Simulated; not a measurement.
# Cs4F8O2Te2, a composed functional: a self-consistent calculation at fixed positions

Program: an electronic-structure code (development build), plane waves with its own PAW datasets. The cell matches entry 1536079 of the Crystallography Open Database, at 1.034 times its volume per atom.

## Input

Lengths are in Å, energies in eV and positions fractional. Keys for the starting density, mixing and convergence are left out.

```yaml
crystal:
  lattice:
    - [3.38513251, 7.40249349, 0.0]
    - [3.38513251, -7.40249349, 0.0]
    - [0.0, 0.0, -7.25151507]
  atoms:
    - { symbol: Cs, position: [0.56461, 0.43539, 0.75] }
    - { symbol: Cs, position: [0.43539, 0.56461, 0.25] }
    - { symbol: F, position: [0.114, 0.3306, 0.9481] }
    - { symbol: F, position: [0.886, 0.6694, 0.4481] }
    - { symbol: F, position: [0.3306, 0.114, 0.0519] }
    - { symbol: F, position: [0.6694, 0.886, 0.5519] }
    - { symbol: F, position: [0.886, 0.6694, 0.0519] }
    - { symbol: F, position: [0.114, 0.3306, 0.5519] }
    - { symbol: F, position: [0.6694, 0.886, 0.9481] }
    - { symbol: F, position: [0.3306, 0.114, 0.4481] }
    - { symbol: Cs, position: [0.24244, 0.75756, 0.75] }
    - { symbol: Cs, position: [0.75756, 0.24244, 0.25] }
    - { symbol: O, position: [0.7729, 0.2271, 0.75] }
    - { symbol: O, position: [0.2271, 0.7729, 0.25] }
    - { symbol: Te, position: [0.89406, 0.10594, 0.75] }
    - { symbol: Te, position: [0.10594, 0.89406, 0.25] }
kpoints:
  mp_grid: { grid: [3, 3, 3], shift: [0.0, 0.0, 0.0] }
magnetization:
  spin_polarized: false
scf:
  occupations: { method: fermi_dirac, width: 0.1348 }
  lower_state_search: "off"
hamiltonian:
  pseudopotentials: { kind: paw }
  xc: { exchange: { rpbe: 0.8, rpw86: 0.2 }, correlation: pbe }
basis:
  ecutwfc: 420
```

## Result

- Free energy: -44393.1066 eV per cell, -2774.5692 eV per atom (its zero depends on the PAW datasets)
- Energy extrapolated to zero smearing: -44393.1066 eV per cell
- Valence electrons: 136
- k-points at the start of the run: 8
- Spin: not polarised

Electrons near each atom are the smooth valence density's integral over a sphere (radii in Å: Cs 1.40, F 0.96, O 0.95, Te 1.40). The spheres may overlap, only waves up to 11 Å⁻¹ are summed, and the values aren't ionic charges.

| Atom | Electrons |
|---|---|
| Cs 1 | 6.71 |
| Cs 2 | 6.71 |
| F 3 | 6.71 |
| F 4 | 6.71 |
| F 5 | 6.71 |
| F 6 | 6.71 |
| F 7 | 6.71 |
| F 8 | 6.71 |
| F 9 | 6.71 |
| F 10 | 6.71 |
| Cs 11 | 6.70 |
| Cs 12 | 6.70 |
| O 13 | 5.74 |
| O 14 | 5.74 |
| Te 15 | 14.56 |
| Te 16 | 14.56 |

Long-wave Fourier components of the smooth valence density, as its integral over the cell times exp(-iG·r), in electrons:

| h k l | d, Å | Re | Im |
|---|---|---|---|
| 1 -1 0 | 7.402 | 2.32 | 0.00 |
| 1 0 0 | 6.157 | 18.5 | 0.00 |
| 0 1 0 | 6.157 | 18.5 | 0.00 |
| 1 -1 1 | 5.180 | -34.4 | 0.00 |
| 1 -1 -1 | 5.180 | 34.4 | 0.00 |
| 0 1 1 | 4.693 | 21.0 | 0.00 |
| 0 1 -1 | 4.693 | -21.0 | 0.00 |
| 1 0 1 | 4.693 | -21.0 | 0.00 |
| 1 0 -1 | 4.693 | 21.0 | 0.00 |
| 2 -1 0 | 3.988 | -21.9 | 0.00 |
| 1 -2 0 | 3.988 | -21.9 | 0.00 |
| 2 -2 0 | 3.701 | -46.1 | 0.00 |
| 0 0 2 | 3.626 | -9.53 | 0.00 |
| 2 -1 1 | 3.494 | -27.2 | 0.00 |

This state isn't known to be the ground state.
